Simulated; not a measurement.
# Co2Sb2, r2SCAN +U: a self-consistent calculation at fixed positions

Program: an electronic-structure code (development build), plane waves with its own PAW datasets. The cell matches entry 9008885 of the Crystallography Open Database, at 1.035 times its volume per atom.

## Input

Lengths are in Å, energies in eV and positions fractional. Keys for the starting density, mixing and convergence are left out.

```yaml
crystal:
  lattice:
    - [1.955235, 3.386562, 0.0]
    - [-1.955235, 3.386562, 0.0]
    - [0.0, 0.0, 5.247676]
  atoms:
    - { symbol: Co, position: [0.0, 0.0, 0.0] }
    - { symbol: Co, position: [0.0, 0.0, 0.5] }
    - { symbol: Sb, position: [0.33333, 0.33334, 0.25] }
    - { symbol: Sb, position: [0.66666, 0.66667, 0.75] }
kpoints:
  mp_grid: { grid: [5, 5, 4], shift: [0.0, 0.0, 0.5] }
magnetization:
  spin_polarized: false
scf:
  occupations: { method: cold, width: 0.058 }
  lower_state_search: "off"
hamiltonian:
  pseudopotentials: { kind: paw }
  xc: r2scan
  hubbard:
    projectors: all-electron-ortho-atomic
    sites: [{ species: Co, l: d, u: 7.01, j: 0.53 }]
basis:
  ecutwfc: 500
```

## Result

- Free energy: -23252.6717 eV per cell, -5813.1679 eV per atom (its zero depends on the PAW datasets)
- Energy extrapolated to zero smearing: -23252.6716 eV per cell
- Valence electrons: 64
- k-points at the start of the run: 10
- Spin: not polarised

Electrons near each atom are the smooth valence density's integral over a sphere (radii in Å: Co 1.39, Sb 1.40). The spheres may overlap, only waves up to 11 Å⁻¹ are summed, and the values aren't ionic charges.

| Atom | Electrons |
|---|---|
| Co 1 | 16.94 |
| Co 2 | 16.94 |
| Sb 3 | 13.28 |
| Sb 4 | 13.28 |

Eigenvalues of the Hubbard occupation matrices (for one spin):

- Co 1 3d: 0.58 0.58 0.95 0.97 0.97
- Co 2 3d: 0.58 0.58 0.95 0.97 0.97

Long-wave Fourier components of the smooth valence density, as its integral over the cell times exp(-iG·r), in electrons:

| h k l | d, Å | Re | Im |
|---|---|---|---|
| 1 0 0 | 3.387 | 17.2 | 0.00 |
| 0 1 0 | 3.387 | 17.2 | 0.00 |
| 1 1 0 | 3.387 | 17.2 | 0.00 |
| 0 1 1 | 2.845 | -14.7 | 0.00 |
| 0 1 -1 | 2.845 | 14.7 | 0.00 |
| 1 0 1 | 2.845 | -14.7 | 0.00 |
| 1 0 -1 | 2.845 | 14.7 | 0.00 |
| 1 1 1 | 2.845 | 14.7 | 0.00 |
| 1 1 -1 | 2.845 | -14.7 | 0.00 |
| 0 0 2 | 2.624 | 7.75 | 0.00 |
| 0 1 2 | 2.074 | 25.9 | 0.00 |
| 0 1 -2 | 2.074 | 25.9 | 0.00 |
| 1 0 2 | 2.074 | 25.9 | 0.00 |
| 1 0 -2 | 2.074 | 25.9 | 0.00 |

A later search on this cell and these settings reached a state 5.8 meV per atom lower, so the state above isn't the ground state.
